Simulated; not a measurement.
# LuS2Rb, a composed functional: a self-consistent calculation at fixed positions

Program: an electronic-structure code (development build), plane waves with its own PAW datasets. The cell is a known structure type with other elements put in, at an estimated volume. It was generated, and needn't be a real material.

## Input

Lengths are in Å, energies in eV and positions fractional. Keys for the starting density, mixing and convergence are left out.

```yaml
crystal:
  lattice:
    - [4.157287, 0.0, 0.0]
    - [-2.078643, 3.600321, 0.0]
    - [-2.078643, 1.200107, 7.396535]
  atoms:
    - { symbol: Lu, position: [0.5, 0.5, 0.5] }
    - { symbol: S, position: [0.2337, 0.7663, 0.7011] }
    - { symbol: S, position: [0.7663, 0.2337, 0.2989] }
    - { symbol: Rb, position: [0.0, 0.0, 0.0] }
kpoints:
  mp_grid: { grid: [3, 3, 2], shift: [0, 0, 0] }
magnetization:
  spin_polarized: false
scf:
  occupations: { method: gaussian, width: 0.0309 }
hamiltonian:
  pseudopotentials: { kind: paw }
  xc: { exchange: pbe, correlation: pbe, exx: { coeff: 0.352 } }
basis:
  ecutwfc: 420
```

## Result

The hybrid ran on the mesh above. Its free energy and density were then corrected to a 5×5×3 mesh, by adding the change that a PBE run showed between the two meshes.

- Free energy: -19813.7085 eV per cell, -4953.4271 eV per atom (its zero depends on the PAW datasets)
- Valence electrons: 46
- k-points at the start of the run: 8
- Spin: not polarised

Electrons near each atom are the smooth valence density's integral over a sphere (radii in Å: Lu 1.40, S 1.32, Rb 1.40). The spheres may overlap, only waves up to 11 Å⁻¹ are summed, and the values aren't ionic charges.

| Atom | Electrons |
|---|---|
| Lu 1 | 22.61 |
| S 2 | 5.38 |
| S 3 | 5.38 |
| Rb 4 | 7.49 |

Long-wave Fourier components of the smooth valence density, as its integral over the cell times exp(-iG·r), in electrons:

| h k l | d, Å | Re | Im |
|---|---|---|---|
| 0 0 1 | 7.396 | -18.6 | 0.00 |
| 0 0 2 | 3.698 | 18.2 | 0.00 |
| 1 -1 -1 | 3.554 | -12.8 | 0.00 |
| 0 1 0 | 3.554 | -12.8 | 0.00 |
| 1 0 0 | 3.554 | -12.8 | 0.00 |
| 1 0 -1 | 3.425 | 16.7 | 0.00 |
| 0 1 1 | 3.425 | 16.7 | 0.00 |
| 1 -1 0 | 3.425 | 16.7 | 0.00 |
| 0 1 -1 | 3.020 | 26.4 | 0.00 |
| 1 0 1 | 3.020 | 26.4 | 0.00 |
| 1 -1 -2 | 3.020 | 26.4 | 0.00 |
| 1 -1 1 | 2.796 | -10.3 | 0.00 |
| 0 1 2 | 2.796 | -10.3 | 0.00 |
| 1 0 -2 | 2.796 | -10.3 | 0.00 |

This state isn't known to be the ground state.
